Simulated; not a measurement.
# K3Au3Sb2, a composed functional: a self-consistent calculation at fixed positions

Program: an electronic-structure code (development build), plane waves with its own PAW datasets. The cell is disordered. It was generated, and needn't be a real material.

## Input

Lengths are in Å, energies in eV and positions fractional. Keys for the starting density, mixing and convergence are left out.

```yaml
crystal:
  lattice:
    - [6.934375, -1.098165, 0.896141]
    - [-1.056673, 5.724576, 0.373802]
    - [-0.959133, -1.272927, 6.202788]
  atoms:
    - { symbol: K, position: [0.257007, 0.466593, 0.831575] }
    - { symbol: Au, position: [0.495829, 0.677059, 0.349792] }
    - { symbol: Au, position: [0.02534, 0.366795, 0.381249] }
    - { symbol: Au, position: [0.782598, 0.332875, 0.737527] }
    - { symbol: Sb, position: [0.823341, 0.597136, 0.135869] }
    - { symbol: Sb, position: [0.398187, 0.998637, 0.66359] }
    - { symbol: K, position: [0.261424, 0.010834, 0.173446] }
    - { symbol: K, position: [0.922071, 0.872455, 0.60741] }
kpoints:
  mp_grid: { grid: [3, 4, 3], shift: [0.0, 0.5, 0.5] }
magnetization:
  spin_polarized: false
scf:
  occupations: { method: fermi_dirac }
  lower_state_search: "off"
hamiltonian:
  pseudopotentials: { kind: paw }
  xc: { exchange: slater, correlation: vwn5 }
basis:
  ecutwfc: 420
```

## Result

- Free energy: -55759.7500 eV per cell, -6969.9687 eV per atom (its zero depends on the PAW datasets)
- Energy extrapolated to zero smearing: -55759.6755 eV per cell
- Valence electrons: 114
- k-points at the start of the run: 18
- Spin: not polarised

Electrons near each atom are the smooth valence density's integral over a sphere (radii in Å: K 1.40, Au 1.40, Sb 1.40). The spheres may overlap, only waves up to 11 Å⁻¹ are summed, and the values aren't ionic charges.

| Atom | Electrons |
|---|---|
| K 1 | 7.88 |
| Au 2 | 17.73 |
| Au 3 | 17.73 |
| Au 4 | 17.78 |
| Sb 5 | 13.04 |
| Sb 6 | 13.12 |
| K 7 | 7.88 |
| K 8 | 7.91 |

Long-wave Fourier components of the smooth valence density, as its integral over the cell times exp(-iG·r), in electrons:

| h k l | d, Å | Re | Im |
|---|---|---|---|
| 1 0 0 | 6.699 | 4.38 | 5.81 |
| 0 0 1 | 6.366 | -20.7 | -2.37 |
| 0 1 0 | 5.490 | -18.8 | -1.17 |
| 1 -1 0 | 5.136 | -16.9 | 1.30 |
| 1 0 -1 | 4.683 | 6.04 | 5.40 |
| 1 0 1 | 4.549 | -4.21 | -0.27 |
| 0 1 -1 | 4.403 | -22.8 | -12.0 |
| 1 -1 1 | 4.164 | 16.3 | -35.9 |
| 0 1 1 | 3.949 | 14.4 | 13.4 |
| 1 -1 -1 | 3.849 | -6.05 | -1.40 |
| 1 1 0 | 3.701 | -11.5 | -35.3 |
| 2 -1 0 | 3.386 | 8.36 | -6.81 |
| 2 0 0 | 3.349 | 2.31 | 24.6 |
| 1 1 -1 | 3.332 | 16.9 | -2.82 |

This state isn't known to be the ground state.
